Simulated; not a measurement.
# YB2Rh3, r2SCAN0: a self-consistent calculation at fixed positions

Program: an electronic-structure code (development build), plane waves with its own PAW datasets. The cell is a known structure type with other elements put in, at an estimated volume. It was generated, and needn't be a real material.

## Input

Lengths are in Å, energies in eV and positions fractional. Keys for the starting density, mixing and convergence are left out.

```yaml
crystal:
  lattice:
    - [5.485983, 0.0, 0.0]
    - [-2.742992, 4.751005, 0.0]
    - [0.0, 0.0, 3.030753]
  atoms:
    - { symbol: "Y", position: [0.0, 0.0, 0.0] }
    - { symbol: B, position: [0.3333, 0.6667, 0.0] }
    - { symbol: B, position: [0.6666, 0.3333, 0.0] }
    - { symbol: Rh, position: [0.5, 0.0, 0.5] }
    - { symbol: Rh, position: [0.5, 0.5, 0.5] }
    - { symbol: Rh, position: [0.0, 0.5, 0.5] }
kpoints:
  mp_grid: { grid: [2, 2, 4], shift: [0, 0, 0] }
magnetization:
  spin_polarized: false
scf:
  occupations: { method: cold, width: 0.0152 }
hamiltonian:
  pseudopotentials: { kind: paw }
  xc: r2scan0
basis:
  ecutwfc: 500
```

## Result

The hybrid ran on the mesh above. Its free energy and density were then corrected to a 4×4×6 mesh, by adding the change that an r2SCAN run showed between the two meshes.

- Free energy: -23418.7218 eV per cell, -3903.1203 eV per atom (its zero depends on the PAW datasets)
- Valence electrons: 68
- k-points at the start of the run: 9
- Spin: not polarised

Electrons near each atom are the smooth valence density's integral over a sphere (radii in Å: Y 1.40, B 1.15, Rh 1.40). The spheres may overlap, only waves up to 11 Å⁻¹ are summed, and the values aren't ionic charges.

| Atom | Electrons |
|---|---|
| Y 1 | 8.85 |
| B 2 | 3.00 |
| B 3 | 3.00 |
| Rh 4 | 16.70 |
| Rh 5 | 16.70 |
| Rh 6 | 16.70 |

Long-wave Fourier components of the smooth valence density, as its integral over the cell times exp(-iG·r), in electrons:

| h k l | d, Å | Re | Im |
|---|---|---|---|
| 0 1 0 | 4.751 | -8.40 | 0.00 |
| 1 0 0 | 4.751 | -8.41 | 0.00 |
| 1 -1 0 | 4.751 | -8.41 | 0.00 |
| 0 0 1 | 3.031 | -24.5 | 0.00 |
| 1 1 0 | 2.743 | -3.20 | 0.00 |
| 1 -2 0 | 2.743 | -3.20 | 0.00 |
| 2 -1 0 | 2.743 | -3.20 | 0.00 |
| 0 1 1 | 2.555 | 12.4 | 0.00 |
| 0 1 -1 | 2.555 | 12.4 | 0.00 |
| 1 0 1 | 2.555 | 12.4 | 0.00 |
| 1 0 -1 | 2.555 | 12.4 | 0.00 |
| 1 -1 1 | 2.555 | 12.4 | 0.00 |
| 1 -1 -1 | 2.555 | 12.4 | 0.00 |
| 0 2 0 | 2.376 | 28.2 | 0.00 |

This state isn't known to be the ground state.
